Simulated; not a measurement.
# Sb2Te3, PBE with spin-orbit coupling: a self-consistent calculation at fixed positions

Program: an electronic-structure code (development build), plane waves with its own PAW datasets. The cell is strained, with displaced atoms. It was generated, and needn't be a real material.

## Input

Lengths are in Å, energies in eV and positions fractional. Keys for the starting density, mixing and convergence are left out.

```yaml
crystal:
  lattice:
    - [4.229626, 0.073734, 0.011497]
    - [-2.050958, 3.730573, 0.004909]
    - [-2.066513, 1.247863, 9.964417]
  atoms:
    - { symbol: Sb, position: [0.577808, 0.395392, 0.80982] }
    - { symbol: Sb, position: [0.390231, 0.455632, 0.262252] }
    - { symbol: Te, position: [0.816859, 0.115369, 0.411687] }
    - { symbol: Te, position: [0.257419, 0.840293, 0.599132] }
    - { symbol: Te, position: [0.924992, 0.015455, 0.987401] }
kpoints:
  mp_grid: { grid: [5, 5, 2], shift: [0.5, 0.0, 0.5] }
magnetization:
  noncollinear: true
  spin_orbit: true
scf:
  occupations: { method: fermi_dirac, width: 0.0731 }
hamiltonian:
  pseudopotentials: { kind: paw_fr }
  xc: pbe
basis:
  ecutwfc: 420
```

## Result

- Free energy: -33921.0586 eV per cell, -6784.2117 eV per atom (its zero depends on the PAW datasets)
- Energy extrapolated to zero smearing: -33921.0488 eV per cell
- Valence electrons: 78
- k-points at the start of the run: 25
- Spin: spinor wavefunctions, with every site's spin moment under 0.01 μB

Electrons near each atom are the smooth valence density's integral over a sphere (radii in Å: Sb 1.40, Te 1.40). The spheres may overlap, only waves up to 11 Å⁻¹ are summed, and the values aren't ionic charges.

| Atom | Electrons |
|---|---|
| Sb 1 | 12.91 |
| Sb 2 | 13.05 |
| Te 3 | 14.12 |
| Te 4 | 14.11 |
| Te 5 | 14.04 |

Long-wave Fourier components of the smooth valence density, as the integral over the cell of the density times exp(-iG·r), in electrons:

| h k l | d, Å | Re | Im |
|---|---|---|---|
| 0 0 1 | 9.966 | -5.92 | 1.12 |
| 0 0 2 | 4.983 | 1.92 | 11.2 |
| 0 1 0 | 3.734 | 7.04 | -8.17 |
| 1 0 0 | 3.716 | -3.26 | 2.25 |
| 0 1 1 | 3.656 | -9.15 | -2.14 |
| 1 0 -1 | 3.623 | 3.34 | 9.87 |
| 1 -1 -1 | 3.606 | -0.42 | 6.19 |
| 1 -1 0 | 3.532 | 9.77 | 5.50 |
| 1 0 1 | 3.356 | 3.65 | 4.98 |
| 0 1 -1 | 3.356 | 2.85 | -6.35 |
| 0 0 3 | 3.322 | 7.47 | 7.29 |
| 1 -1 -2 | 3.266 | 1.72 | -0.39 |
| 0 1 2 | 3.195 | 47.0 | 2.23 |
| 1 0 -2 | 3.162 | 43.2 | 9.10 |

This state isn't known to be the ground state.
